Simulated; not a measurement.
# O6Sr2HLu, revPBE: a self-consistent calculation at fixed positions

Program: an electronic-structure code (development build), plane waves with its own PAW datasets. The cell is a known structure type with other elements put in, at an estimated volume. It was generated, and needn't be a real material.

## Input

Lengths are in Å, energies in eV and positions fractional. Keys for the starting density, mixing and convergence are left out.

```yaml
crystal:
  lattice:
    - [0.0, 4.066061, 4.066061]
    - [4.066061, 0.0, 4.066061]
    - [4.066061, 4.066061, 0.0]
  atoms:
    - { symbol: O, position: [0.75, 0.25, 0.25] }
    - { symbol: O, position: [0.25, 0.75, 0.25] }
    - { symbol: O, position: [0.25, 0.75, 0.75] }
    - { symbol: O, position: [0.75, 0.25, 0.75] }
    - { symbol: O, position: [0.25, 0.25, 0.75] }
    - { symbol: O, position: [0.75, 0.75, 0.25] }
    - { symbol: Sr, position: [0.25, 0.25, 0.25] }
    - { symbol: Sr, position: [0.75, 0.75, 0.75] }
    - { symbol: H, position: [0.0, 0.0, 0.0] }
    - { symbol: Lu, position: [0.5, 0.5, 0.5] }
kpoints:
  mp_grid: { grid: [4, 4, 4], shift: [0.0, 0.0, 0.0] }
magnetization:
  spin_polarized: false
scf:
  occupations: { method: fermi_dirac }
  lower_state_search: "off"
hamiltonian:
  pseudopotentials: { kind: paw }
  xc: revpbe
basis:
  ecutwfc: 420
```

## Result

- Free energy: -25266.1054 eV per cell, -2526.6105 eV per atom (its zero depends on the PAW datasets)
- Energy extrapolated to zero smearing: -25265.9314 eV per cell
- Valence electrons: 82
- k-points at the start of the run: 8
- Spin: not polarised

Electrons near each atom are the smooth valence density's integral over a sphere (radii in Å: O 0.95, Sr 1.40, H 0.66, Lu 1.40). The spheres may overlap, only waves up to 11 Å⁻¹ are summed, and the values aren't ionic charges.

| Atom | Electrons |
|---|---|
| O 1 | 5.52 |
| O 2 | 5.52 |
| O 3 | 5.52 |
| O 4 | 5.52 |
| O 5 | 5.52 |
| O 6 | 5.52 |
| Sr 7 | 7.97 |
| Sr 8 | 7.97 |
| H 9 | 0.31 |
| Lu 10 | 23.97 |

Long-wave Fourier components of the smooth valence density, as its integral over the cell times exp(-iG·r), in electrons:

| h k l | d, Å | Re | Im |
|---|---|---|---|
| 0 0 1 | 4.695 | -20.2 | 0.00 |
| 0 1 0 | 4.695 | -20.2 | 0.00 |
| 1 0 0 | 4.695 | -20.2 | 0.00 |
| 1 1 1 | 4.695 | -20.2 | 0.00 |
| 0 1 1 | 4.066 | 18.4 | 0.00 |
| 1 0 1 | 4.066 | 18.4 | 0.00 |
| 1 1 0 | 4.066 | 18.4 | 0.00 |
| 1 2 1 | 2.875 | 17.3 | 0.00 |
| 2 1 1 | 2.875 | 17.3 | 0.00 |
| 0 1 -1 | 2.875 | 17.3 | 0.00 |
| 1 0 -1 | 2.875 | 17.3 | 0.00 |
| 1 1 2 | 2.875 | 17.3 | 0.00 |
| 1 -1 0 | 2.875 | 17.3 | 0.00 |
| 0 1 2 | 2.452 | -14.7 | 0.00 |

This state isn't known to be the ground state.
